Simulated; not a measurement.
# BiCm, a composed functional: a self-consistent calculation at fixed positions

Program: an electronic-structure code (development build), plane waves with its own PAW datasets. The cell matches entry 1527406 of the Crystallography Open Database, at 1.026 times its volume per atom.

## Input

Lengths are in Å, energies in eV and positions fractional. Keys for the starting density, mixing and convergence are left out.

```yaml
crystal:
  lattice:
    - [0.0, 3.191319, 3.191319]
    - [3.191319, 0.0, 3.191319]
    - [3.191319, 3.191319, 0.0]
  atoms:
    - { symbol: Bi, position: [0.0, 0.0, 0.0] }
    - { symbol: Cm, position: [0.5, 0.5, 0.5], spin: 7.0 }
kpoints:
  mp_grid: { grid: [5, 5, 5], shift: [0, 0, 0] }
magnetization:
  spin_polarized: true
scf:
  occupations: { method: fermi_dirac, width: 0.0133 }
hamiltonian:
  pseudopotentials: { kind: paw }
  xc:
    exchange: pbe
    correlation: pbe
    exx: { coeff: 0.222, omega: 0.327 }
basis:
  ecutwfc: 420
```

## Result

- Free energy: -28593.9969 eV per cell, -14296.9984 eV per atom (its zero depends on the PAW datasets)
- Energy extrapolated to zero smearing: -28593.9969 eV per cell
- Valence electrons: 33
- k-points at the start of the run: 10
- Spin: collinear
- Total spin moment of the cell: about 7.0 μB

Electrons near each atom are the smooth valence density's integral over a sphere (radii in Å: Bi 1.40, Cm 1.40). The spheres may overlap, only waves up to 11 Å⁻¹ are summed, and the values aren't ionic charges. The spin moments are the program's own, from other spheres that don't overlap.

| Atom | Electrons | Spin moment, μB |
|---|---|---|
| Bi 1 | 13.11 | -0.09 |
| Cm 2 | 15.25 | 6.93 |

Long-wave Fourier components of the smooth valence density, as its integral over the cell times exp(-iG·r), in electrons:

| h k l | d, Å | Re | Im |
|---|---|---|---|
| 0 0 1 | 3.685 | -1.71 | 0.00 |
| 0 1 0 | 3.685 | -1.71 | 0.00 |
| 1 0 0 | 3.685 | -1.71 | 0.00 |
| 1 1 1 | 3.685 | -1.71 | 0.00 |
| 0 1 1 | 3.191 | 18.5 | 0.00 |
| 1 0 1 | 3.191 | 18.5 | 0.00 |
| 1 1 0 | 3.191 | 18.5 | 0.00 |
| 0 1 -1 | 2.257 | 12.1 | 0.00 |
| 1 0 -1 | 2.257 | 12.1 | 0.00 |
| 1 1 2 | 2.257 | 12.1 | 0.00 |
| 1 2 1 | 2.257 | 12.1 | 0.00 |
| 1 -1 0 | 2.257 | 12.1 | 0.00 |
| 2 1 1 | 2.257 | 12.1 | 0.00 |
| 0 1 2 | 1.924 | -1.19 | 0.00 |

This state isn't known to be the ground state. An open f shell has many self-consistent states, and a run often ends in a higher one.
